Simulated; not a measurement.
# Sr4Cd8Zn, r2SCAN: a self-consistent calculation at fixed positions

Program: an electronic-structure code (development build), plane waves with its own PAW datasets. The cell is a crystal's, with a point defect. It was generated, and needn't be a real material.

## Input

Lengths are in Å, energies in eV and positions fractional. Keys for the starting density, mixing and convergence are left out.

```yaml
crystal:
  lattice:
    - [-2.55823, 4.065596, 4.275272]
    - [7.65254, 4.04774, 4.278967]
    - [2.544061, 4.057338, -4.275908]
  atoms:
    - { symbol: Sr, position: [0.276229, 0.000522, 0.215557] }
    - { symbol: Sr, position: [0.759514, 0.535725, 0.213293] }
    - { symbol: Sr, position: [0.213496, 0.474453, 0.81436] }
    - { symbol: Sr, position: [0.730342, 0.973448, 0.790572] }
    - { symbol: Cd, position: [0.693428, 0.169483, 0.21702] }
    - { symbol: Cd, position: [0.224159, 0.660422, 0.231976] }
    - { symbol: Cd, position: [0.085889, 0.172095, 0.594563] }
    - { symbol: Cd, position: [0.599501, 0.67324, 0.60443] }
    - { symbol: Cd, position: [0.808928, 0.328426, 0.796105] }
    - { symbol: Cd, position: [0.27323, 0.849739, 0.76974] }
    - { symbol: Cd, position: [0.406864, 0.320501, 0.382429] }
    - { symbol: Cd, position: [0.891106, 0.825024, 0.385403] }
    - { symbol: Zn, position: [0.418491, 0.151661, 0.856326] }
kpoints:
  mp_grid: { grid: [3, 2, 3], shift: [0.5, 0.0, 0.0] }
magnetization:
  spin_polarized: false
scf:
  occupations: { method: gaussian, width: 0.0134 }
  lower_state_search: "off"
hamiltonian:
  pseudopotentials: { kind: paw }
  xc: r2scan
basis:
  ecutwfc: 500
```

## Result

- Free energy: -83694.2348 eV per cell, -6438.0181 eV per atom (its zero depends on the PAW datasets)
- Energy extrapolated to zero smearing: -83694.2333 eV per cell
- Valence electrons: 212
- k-points at the start of the run: 10
- Spin: not polarised

Electrons near each atom are the smooth valence density's integral over a sphere (radii in Å: Sr 1.40, Cd 1.40, Zn 1.40). The spheres may overlap, only waves up to 11 Å⁻¹ are summed, and the values aren't ionic charges.

| Atom | Electrons |
|---|---|
| Sr 1 | 8.05 |
| Sr 2 | 7.99 |
| Sr 3 | 8.01 |
| Sr 4 | 8.11 |
| Cd 5 | 18.82 |
| Cd 6 | 18.77 |
| Cd 7 | 18.89 |
| Cd 8 | 18.77 |
| Cd 9 | 18.75 |
| Cd 10 | 18.76 |
| Cd 11 | 18.79 |
| Cd 12 | 18.76 |
| Zn 13 | 11.54 |

Long-wave Fourier components of the smooth valence density, as its integral over the cell times exp(-iG·r), in electrons:

| h k l | d, Å | Re | Im |
|---|---|---|---|
| 0 1 0 | 8.770 | 8.69 | -9.41 |
| 1 0 0 | 5.966 | -9.16 | -4.31 |
| 0 1 1 | 5.949 | 9.25 | -1.15 |
| 0 0 1 | 5.890 | -27.4 | 4.67 |
| 1 1 0 | 5.889 | 21.2 | 3.09 |
| 1 0 -1 | 4.977 | -8.99 | -3.36 |
| 0 2 0 | 4.385 | -46.9 | -8.67 |
| 1 -1 -1 | 4.382 | -39.1 | -4.01 |
| 1 -1 0 | 4.329 | -5.59 | -9.78 |
| 0 2 1 | 4.316 | 5.68 | -0.02 |
| 1 1 -1 | 4.277 | -52.0 | 12.1 |
| 0 1 -1 | 4.249 | -5.37 | -15.3 |
| 1 2 0 | 4.242 | 1.61 | 7.75 |
| 1 1 1 | 4.061 | 65.4 | -2.16 |

This state isn't known to be the ground state.
